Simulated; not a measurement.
# Au6B2Sr2, a composed functional: a self-consistent calculation at fixed positions

Program: an electronic-structure code (development build), plane waves with its own PAW datasets. The cell is a known structure type with other elements put in, at an estimated volume. It was generated, and needn't be a real material.

## Input

Lengths are in Å, energies in eV and positions fractional. Keys for the starting density, mixing and convergence are left out.

```yaml
crystal:
  lattice:
    - [6.094013, 0.0, 0.0]
    - [0.0, 6.094013, 0.0]
    - [0.0, 0.0, 5.358895]
  atoms:
    - { symbol: Au, position: [0.0, 0.5, 0.5] }
    - { symbol: Au, position: [0.0, 0.0, 0.5] }
    - { symbol: Au, position: [0.5, 0.0, 0.5] }
    - { symbol: Au, position: [0.5, 0.5, 0.5] }
    - { symbol: Au, position: [0.25, 0.25, 0.82043] }
    - { symbol: Au, position: [0.75, 0.75, 0.17957] }
    - { symbol: B, position: [0.25, 0.25, 0.2665] }
    - { symbol: B, position: [0.75, 0.75, 0.7335] }
    - { symbol: Sr, position: [0.25, 0.75, 0.0] }
    - { symbol: Sr, position: [0.75, 0.25, 0.0] }
kpoints:
  mp_grid: { grid: [2, 2, 2], shift: [0, 0, 0] }
magnetization:
  spin_polarized: false
scf:
  occupations: { method: fermi_dirac }
hamiltonian:
  pseudopotentials: { kind: paw }
  xc: { exchange: pbe, correlation: pbe, exx: { coeff: 0.411 } }
basis:
  ecutwfc: 420
```

## Result

The hybrid ran on the mesh above. Its free energy and density were then corrected to a 3×3×4 mesh, by adding the change that a PBE run showed between the two meshes.

- Free energy: -86305.9932 eV per cell, -8630.5993 eV per atom (its zero depends on the PAW datasets)
- Valence electrons: 140
- k-points at the start of the run: 6
- Spin: not polarised

Electrons near each atom are the smooth valence density's integral over a sphere (radii in Å: Au 1.40, B 1.15, Sr 1.40). The spheres may overlap, only waves up to 11 Å⁻¹ are summed, and the values aren't ionic charges.

| Atom | Electrons |
|---|---|
| Au 1 | 17.91 |
| Au 2 | 17.91 |
| Au 3 | 17.91 |
| Au 4 | 17.91 |
| Au 5 | 17.99 |
| Au 6 | 17.99 |
| B 7 | 2.34 |
| B 8 | 2.34 |
| Sr 9 | 8.00 |
| Sr 10 | 8.00 |

Long-wave Fourier components of the smooth valence density, as its integral over the cell times exp(-iG·r), in electrons:

| h k l | d, Å | Re | Im |
|---|---|---|---|
| 0 0 1 | 5.359 | -36.5 | 0.00 |
| 1 1 0 | 4.309 | -20.9 | 0.00 |
| 1 -1 0 | 4.309 | 20.9 | 0.00 |
| 0 1 1 | 4.024 | 22.1 | 0.00 |
| 0 1 -1 | 4.024 | -22.1 | 0.00 |
| 1 0 1 | 4.024 | 22.1 | 0.00 |
| 1 0 -1 | 4.024 | -22.1 | 0.00 |
| 1 1 1 | 3.358 | -0.51 | 0.00 |
| 1 1 -1 | 3.358 | -0.51 | 0.00 |
| 1 -1 1 | 3.358 | 0.51 | 0.00 |
| 1 -1 -1 | 3.358 | 0.51 | 0.00 |
| 0 2 0 | 3.047 | 11.9 | 0.00 |
| 2 0 0 | 3.047 | 11.9 | 0.00 |
| 0 0 2 | 2.679 | 34.9 | 0.00 |

This state isn't known to be the ground state.
